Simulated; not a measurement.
# Cu2Ir4S8, r2SCAN: a self-consistent calculation at fixed positions

Program: an electronic-structure code (development build), plane waves with its own PAW datasets. The cell is strained, with displaced atoms. It was generated, and needn't be a real material.

## Input

Lengths are in Å, energies in eV and positions fractional. Keys for the starting density, mixing and convergence are left out.

```yaml
crystal:
  lattice:
    - [-0.066661, 5.082039, 4.870531]
    - [4.862001, -0.057341, 4.861211]
    - [4.897638, 5.108356, -0.092978]
  atoms:
    - { symbol: Cu, position: [0.058125, 0.987203, 0.951526] }
    - { symbol: Cu, position: [0.166196, 0.284522, 0.271817] }
    - { symbol: Ir, position: [0.630843, 0.574039, 0.667194] }
    - { symbol: Ir, position: [0.091906, 0.662272, 0.592548] }
    - { symbol: Ir, position: [0.644624, 0.618716, 0.159521] }
    - { symbol: Ir, position: [0.662096, 0.050228, 0.659162] }
    - { symbol: S, position: [0.417113, 0.365876, 0.445786] }
    - { symbol: S, position: [0.447392, 0.874184, 0.847786] }
    - { symbol: S, position: [0.374905, 0.365499, 0.862306] }
    - { symbol: S, position: [0.807515, 0.476949, 0.855307] }
    - { symbol: S, position: [0.823276, 0.423616, 0.377636] }
    - { symbol: S, position: [0.859141, 0.902094, 0.833781] }
    - { symbol: S, position: [0.412442, 0.860453, 0.356397] }
    - { symbol: S, position: [0.850514, 0.901064, 0.379353] }
kpoints:
  mp_grid: { grid: [3, 3, 3], shift: [0.5, 0.0, 0.0] }
magnetization:
  spin_polarized: false
scf:
  occupations: { method: fermi_dirac }
  lower_state_search: "off"
hamiltonian:
  pseudopotentials: { kind: paw }
  xc: r2scan
basis:
  ecutwfc: 500
```

## Result

- Free energy: -68299.6641 eV per cell, -4878.5474 eV per atom (its zero depends on the PAW datasets)
- Energy extrapolated to zero smearing: -68299.5649 eV per cell
- Valence electrons: 154
- k-points at the start of the run: 14
- Spin: not polarised

Electrons near each atom are the smooth valence density's integral over a sphere (radii in Å: Cu 1.40, Ir 1.40, S 1.32). The spheres may overlap, only waves up to 11 Å⁻¹ are summed, and the values aren't ionic charges.

| Atom | Electrons |
|---|---|
| Cu 1 | 18.40 |
| Cu 2 | 18.69 |
| Ir 3 | 16.66 |
| Ir 4 | 16.10 |
| Ir 5 | 16.65 |
| Ir 6 | 17.30 |
| S 7 | 5.48 |
| S 8 | 6.26 |
| S 9 | 5.38 |
| S 10 | 6.26 |
| S 11 | 6.30 |
| S 12 | 6.29 |
| S 13 | 5.56 |
| S 14 | 5.65 |

Long-wave Fourier components of the smooth valence density, as its integral over the cell times exp(-iG·r), in electrons:

| h k l | d, Å | Re | Im |
|---|---|---|---|
| 0 0 1 | 5.811 | -8.25 | 11.9 |
| 1 0 0 | 5.771 | 4.46 | 11.5 |
| 0 1 0 | 5.752 | -4.89 | 11.1 |
| 1 1 1 | 5.666 | -11.6 | -4.65 |
| 1 0 1 | 5.123 | -9.28 | -9.03 |
| 0 1 1 | 4.912 | -0.49 | 11.7 |
| 1 1 0 | 4.911 | -2.45 | -9.35 |
| 0 1 -1 | 3.575 | 30.7 | -11.9 |
| 1 -1 0 | 3.557 | 30.6 | -1.17 |
| 1 1 2 | 3.534 | 33.1 | 17.1 |
| 2 1 1 | 3.516 | 28.0 | -2.58 |
| 1 0 -1 | 3.510 | 24.5 | 1.60 |
| 1 2 1 | 3.437 | 33.2 | -9.90 |
| 1 0 2 | 3.080 | 33.9 | 9.09 |

This state isn't known to be the ground state.
